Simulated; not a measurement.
# Zn2CaSb2Si4Y2, a composed functional: a self-consistent calculation at fixed positions

Program: an electronic-structure code (development build), plane waves with its own PAW datasets. The cell is a stack of two films. It was generated, and needn't be a real material.

## Input

Lengths are in Å, energies in eV and positions fractional. Keys for the starting density, mixing and convergence are left out.

```yaml
crystal:
  lattice:
    - [3.943359, -0.130031, -0.104838]
    - [-2.08429, 3.619768, 0.042786]
    - [-0.412718, -0.043788, 16.566361]
  atoms:
    - { symbol: Zn, position: [0.250601, 0.834417, 0.404751] }
    - { symbol: Zn, position: [0.517528, 0.461728, 0.253075] }
    - { symbol: Ca, position: [0.835787, 0.101016, 0.070195] }
    - { symbol: Sb, position: [0.249336, 0.786202, 0.205874] }
    - { symbol: Sb, position: [0.56333, 0.477925, 0.466399] }
    - { symbol: Si, position: [0.967415, 0.319826, 0.724848] }
    - { symbol: Si, position: [0.942758, 0.33605, 0.941524] }
    - { symbol: Si, position: [0.259057, 0.995607, 0.734646] }
    - { symbol: Si, position: [0.241866, 0.962923, 0.947925] }
    - { symbol: "Y", position: [0.605581, 0.673053, 0.616611] }
    - { symbol: "Y", position: [0.597463, 0.615643, 0.838836] }
kpoints:
  mp_grid: { grid: [5, 5, 1], shift: [0.0, 0.5, 0.5] }
magnetization:
  spin_polarized: false
scf:
  occupations: { method: fermi_dirac }
  lower_state_search: "off"
hamiltonian:
  pseudopotentials: { kind: paw }
  xc: { exchange: r2scan, correlation: pbesol }
basis:
  ecutwfc: 500
```

## Result

- Free energy: -31801.5050 eV per cell, -2891.0459 eV per atom (its zero depends on the PAW datasets)
- Energy extrapolated to zero smearing: -31801.4426 eV per cell
- Valence electrons: 102
- k-points at the start of the run: 13
- Spin: not polarised

Electrons near each atom are the smooth valence density's integral over a sphere (radii in Å: Zn 1.40, Ca 1.40, Sb 1.40, Si 1.40, Y 1.40). The spheres may overlap, only waves up to 11 Å⁻¹ are summed, and the values aren't ionic charges.

| Atom | Electrons |
|---|---|
| Zn 1 | 11.30 |
| Zn 2 | 11.53 |
| Ca 3 | 8.75 |
| Sb 4 | 13.50 |
| Sb 5 | 13.47 |
| Si 6 | 3.83 |
| Si 7 | 3.98 |
| Si 8 | 3.83 |
| Si 9 | 3.77 |
| Y 10 | 9.02 |
| Y 11 | 9.17 |

Long-wave Fourier components of the smooth valence density, as its integral over the cell times exp(-iG·r), in electrons:

| h k l | d, Å | Re | Im |
|---|---|---|---|
| 0 0 1 | 16.549 | -7.56 | -13.4 |
| 0 0 2 | 8.275 | -5.20 | 4.19 |
| 0 0 3 | 5.516 | -13.1 | 0.84 |
| 0 0 4 | 4.137 | 6.84 | 16.5 |
| 0 1 0 | 3.549 | -12.8 | 17.6 |
| 1 -1 0 | 3.539 | 8.12 | -6.53 |
| 1 -1 -1 | 3.491 | 0.45 | 0.58 |
| 0 1 -1 | 3.476 | 7.32 | -7.50 |
| 0 1 1 | 3.465 | 16.0 | -9.17 |
| 1 -1 1 | 3.431 | -15.5 | 22.8 |
| 1 0 0 | 3.350 | -21.2 | -3.76 |
| 1 0 -1 | 3.314 | 28.0 | -0.03 |
| 0 0 5 | 3.310 | 14.2 | -28.8 |
| 1 -1 -2 | 3.305 | -10.0 | 1.01 |

This state isn't known to be the ground state.
